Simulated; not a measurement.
# Cu2As2Na4, a composed functional: a self-consistent calculation at fixed positions

Program: an electronic-structure code (development build), plane waves with its own PAW datasets. The cell is a known structure type with other elements put in, at an estimated volume. It was generated, and needn't be a real material.

## Input

Lengths are in Å, energies in eV and positions fractional. Keys for the starting density, mixing and convergence are left out.

```yaml
crystal:
  lattice:
    - [4.353471, 3.504871, 0.0]
    - [4.353471, -3.504871, 0.0]
    - [0.0, 0.0, -5.322583]
  atoms:
    - { symbol: Cu, position: [0.5, 0.5, 0.0] }
    - { symbol: Cu, position: [0.5, 0.5, 0.5] }
    - { symbol: As, position: [0.2405, 0.7595, 0.75] }
    - { symbol: As, position: [0.7595, 0.2405, 0.25] }
    - { symbol: Na, position: [0.6861, 0.9685, 0.75] }
    - { symbol: Na, position: [0.3139, 0.0315, 0.25] }
    - { symbol: Na, position: [0.9685, 0.6861, 0.25] }
    - { symbol: Na, position: [0.0315, 0.3139, 0.75] }
kpoints:
  mp_grid: { grid: [2, 2, 2], shift: [0, 0, 0] }
magnetization:
  spin_polarized: false
scf:
  occupations: { method: fermi_dirac, width: 0.0303 }
hamiltonian:
  pseudopotentials: { kind: paw }
  xc:
    exchange: pbe
    correlation: pbe
    exx: { coeff: 0.271, omega: 0.114 }
basis:
  ecutwfc: 420
```

## Result

The hybrid ran on the mesh above. Its free energy and density were then corrected to a 4×4×4 mesh, by adding the change that a PBE run showed between the two meshes.

- Free energy: -28912.8649 eV per cell, -3614.1081 eV per atom (its zero depends on the PAW datasets)
- Valence electrons: 104
- k-points at the start of the run: 6
- Spin: not polarised

Electrons near each atom are the smooth valence density's integral over a sphere (radii in Å: Cu 1.40, As 1.40, Na 1.40). The spheres may overlap, only waves up to 11 Å⁻¹ are summed, and the values aren't ionic charges.

| Atom | Electrons |
|---|---|
| Cu 1 | 18.78 |
| Cu 2 | 18.78 |
| As 3 | 14.29 |
| As 4 | 14.29 |
| Na 5 | 8.30 |
| Na 6 | 8.30 |
| Na 7 | 8.30 |
| Na 8 | 8.30 |

Long-wave Fourier components of the smooth valence density, as its integral over the cell times exp(-iG·r), in electrons:

| h k l | d, Å | Re | Im |
|---|---|---|---|
| 1 0 0 | 5.460 | -23.8 | 0.00 |
| 0 1 0 | 5.460 | -23.8 | 0.00 |
| 1 1 0 | 4.354 | 40.9 | 0.00 |
| 0 1 1 | 3.811 | -12.8 | 0.00 |
| 0 1 -1 | 3.811 | 12.8 | 0.00 |
| 1 0 1 | 3.811 | 12.8 | 0.00 |
| 1 0 -1 | 3.811 | -12.8 | 0.00 |
| 1 -1 0 | 3.505 | 3.16 | 0.00 |
| 1 -1 1 | 2.927 | -23.4 | 0.00 |
| 1 -1 -1 | 2.927 | 23.4 | 0.00 |
| 2 0 0 | 2.730 | 12.3 | 0.00 |
| 0 2 0 | 2.730 | 12.3 | 0.00 |
| 1 2 0 | 2.682 | -42.5 | 0.00 |
| 2 1 0 | 2.682 | -42.5 | 0.00 |

This state isn't known to be the ground state.
